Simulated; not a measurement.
# Li4C4N4, r2SCAN: a self-consistent calculation at fixed positions

Program: an electronic-structure code (development build), plane waves with its own PAW datasets. The cell is strained, with displaced atoms. It was generated, and needn't be a real material.

## Input

Lengths are in Å, energies in eV and positions fractional. Keys for the starting density, mixing and convergence are left out.

```yaml
crystal:
  lattice:
    - [6.517128, -0.026076, -0.015063]
    - [-0.034915, 8.723326, -0.019652]
    - [-0.008617, -0.008397, 3.735369]
  atoms:
    - { symbol: Li, position: [0.471762, 0.375637, 0.235473] }
    - { symbol: Li, position: [0.531713, 0.627012, 0.755633] }
    - { symbol: Li, position: [0.976238, 0.128476, 0.752759] }
    - { symbol: Li, position: [0.029357, 0.87596, 0.245593] }
    - { symbol: C, position: [0.261468, 0.18433, 0.249689] }
    - { symbol: C, position: [0.740489, 0.816408, 0.755208] }
    - { symbol: C, position: [0.758313, 0.301198, 0.751204] }
    - { symbol: C, position: [0.246191, 0.686938, 0.257563] }
    - { symbol: "N", position: [0.146816, 0.088672, 0.247585] }
    - { symbol: "N", position: [0.861327, 0.910564, 0.747557] }
    - { symbol: "N", position: [0.641976, 0.409635, 0.763834] }
    - { symbol: "N", position: [0.354515, 0.588087, 0.253185] }
kpoints:
  mp_grid: { grid: [3, 2, 5], shift: [0.5, 0.5, 0.5] }
magnetization:
  spin_polarized: false
scf:
  occupations: { method: fermi_dirac, width: 0.1048 }
  lower_state_search: "off"
hamiltonian:
  pseudopotentials: { kind: paw }
  xc: r2scan
basis:
  ecutwfc: 500
```

## Result

- Free energy: -3369.8598 eV per cell, -280.8216 eV per atom (its zero depends on the PAW datasets)
- Energy extrapolated to zero smearing: -3369.8598 eV per cell
- Valence electrons: 48
- k-points at the start of the run: 15
- Spin: not polarised

Electrons near each atom are the smooth valence density's integral over a sphere (radii in Å: Li 1.40, C 1.06, N 1.02). The spheres may overlap, only waves up to 11 Å⁻¹ are summed, and the values aren't ionic charges.

| Atom | Electrons |
|---|---|
| Li 1 | 3.04 |
| Li 2 | 2.97 |
| Li 3 | 3.03 |
| Li 4 | 3.01 |
| C 5 | 4.72 |
| C 6 | 4.65 |
| C 7 | 4.31 |
| C 8 | 4.71 |
| N 9 | 5.51 |
| N 10 | 5.47 |
| N 11 | 5.26 |
| N 12 | 5.50 |

Long-wave Fourier components of the smooth valence density, as its integral over the cell times exp(-iG·r), in electrons:

| h k l | d, Å | Re | Im |
|---|---|---|---|
| 0 1 0 | 8.723 | 0.39 | -0.15 |
| 1 0 0 | 6.517 | -0.15 | -0.28 |
| 1 -1 0 | 5.241 | 15.6 | 0.04 |
| 1 1 0 | 5.201 | 15.7 | 0.18 |
| 0 2 0 | 4.362 | -1.52 | -0.27 |
| 0 0 1 | 3.735 | 0.60 | -0.07 |
| 1 -2 0 | 3.638 | 16.9 | -0.50 |
| 1 2 0 | 3.611 | -16.6 | -0.33 |
| 0 1 -1 | 3.439 | -0.33 | -0.63 |
| 0 1 1 | 3.428 | -0.19 | -0.16 |
| 2 0 0 | 3.259 | -5.72 | 0.05 |
| 1 0 -1 | 3.247 | 22.4 | 0.19 |
| 1 0 1 | 3.234 | -23.0 | 0.63 |
| 2 -1 0 | 3.061 | 3.86 | -0.08 |

This state isn't known to be the ground state.
